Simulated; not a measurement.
# WSr2O6Co, a composed functional: a self-consistent calculation at fixed positions

Program: an electronic-structure code (development build), plane waves with its own PAW datasets. The cell matches entry 1541622 of the Crystallography Open Database, at 0.994 times its volume per atom.

## Input

Lengths are in Å, energies in eV and positions fractional. Keys for the starting density, mixing and convergence are left out.

```yaml
crystal:
  lattice:
    - [0.0, 3.944118, 3.944118]
    - [3.944118, 0.0, 3.944118]
    - [3.944118, 3.944118, 0.0]
  atoms:
    - { symbol: W, position: [0.0, 0.0, 0.0] }
    - { symbol: Sr, position: [0.25, 0.25, 0.25] }
    - { symbol: Sr, position: [0.75, 0.75, 0.75] }
    - { symbol: O, position: [0.75, 0.25, 0.25] }
    - { symbol: O, position: [0.25, 0.75, 0.25] }
    - { symbol: O, position: [0.25, 0.75, 0.75] }
    - { symbol: O, position: [0.75, 0.25, 0.75] }
    - { symbol: O, position: [0.25, 0.25, 0.75] }
    - { symbol: O, position: [0.75, 0.75, 0.25] }
    - { symbol: Co, position: [0.5, 0.5, 0.5] }
kpoints:
  mp_grid: { grid: [4, 4, 4], shift: [0.0, 0.0, 0.0] }
magnetization:
  spin_polarized: false
scf:
  occupations: { method: tetrahedron }
  lower_state_search: "off"
hamiltonian:
  pseudopotentials: { kind: paw }
  xc: { exchange: { b88: 0.73, slater: 0.27 }, correlation: lda }
basis:
  ecutwfc: 420
```

## Result

- Free energy: -26090.9666 eV per cell, -2609.0967 eV per atom (its zero depends on the PAW datasets)
- Valence electrons: 87
- k-points at the start of the run: 8
- Spin: not polarised

Electrons near each atom are the smooth valence density's integral over a sphere (radii in Å: W 1.40, Sr 1.40, O 0.95, Co 1.39). The spheres may overlap, only waves up to 11 Å⁻¹ are summed, and the values aren't ionic charges.

| Atom | Electrons |
|---|---|
| W 1 | 13.12 |
| Sr 2 | 8.02 |
| Sr 3 | 8.02 |
| O 4 | 5.74 |
| O 5 | 5.74 |
| O 6 | 5.74 |
| O 7 | 5.74 |
| O 8 | 5.74 |
| O 9 | 5.74 |
| Co 10 | 17.32 |

Long-wave Fourier components of the smooth valence density, as its integral over the cell times exp(-iG·r), in electrons:

| h k l | d, Å | Re | Im |
|---|---|---|---|
| 1 1 1 | 4.554 | -4.56 | 0.00 |
| 0 0 1 | 4.554 | -4.56 | 0.00 |
| 0 1 0 | 4.554 | -4.56 | 0.00 |
| 1 0 0 | 4.554 | -4.56 | 0.00 |
| 0 1 1 | 3.944 | 21.3 | 0.00 |
| 1 0 1 | 3.944 | 21.3 | 0.00 |
| 1 1 0 | 3.944 | 21.3 | 0.00 |
| 1 1 2 | 2.789 | 18.5 | 0.00 |
| 1 -1 0 | 2.789 | 18.5 | 0.00 |
| 0 1 -1 | 2.789 | 18.5 | 0.00 |
| 1 0 -1 | 2.789 | 18.5 | 0.00 |
| 1 2 1 | 2.789 | 18.5 | 0.00 |
| 2 1 1 | 2.789 | 18.5 | 0.00 |
| 0 1 2 | 2.378 | -5.68 | 0.00 |

This state isn't known to be the ground state.
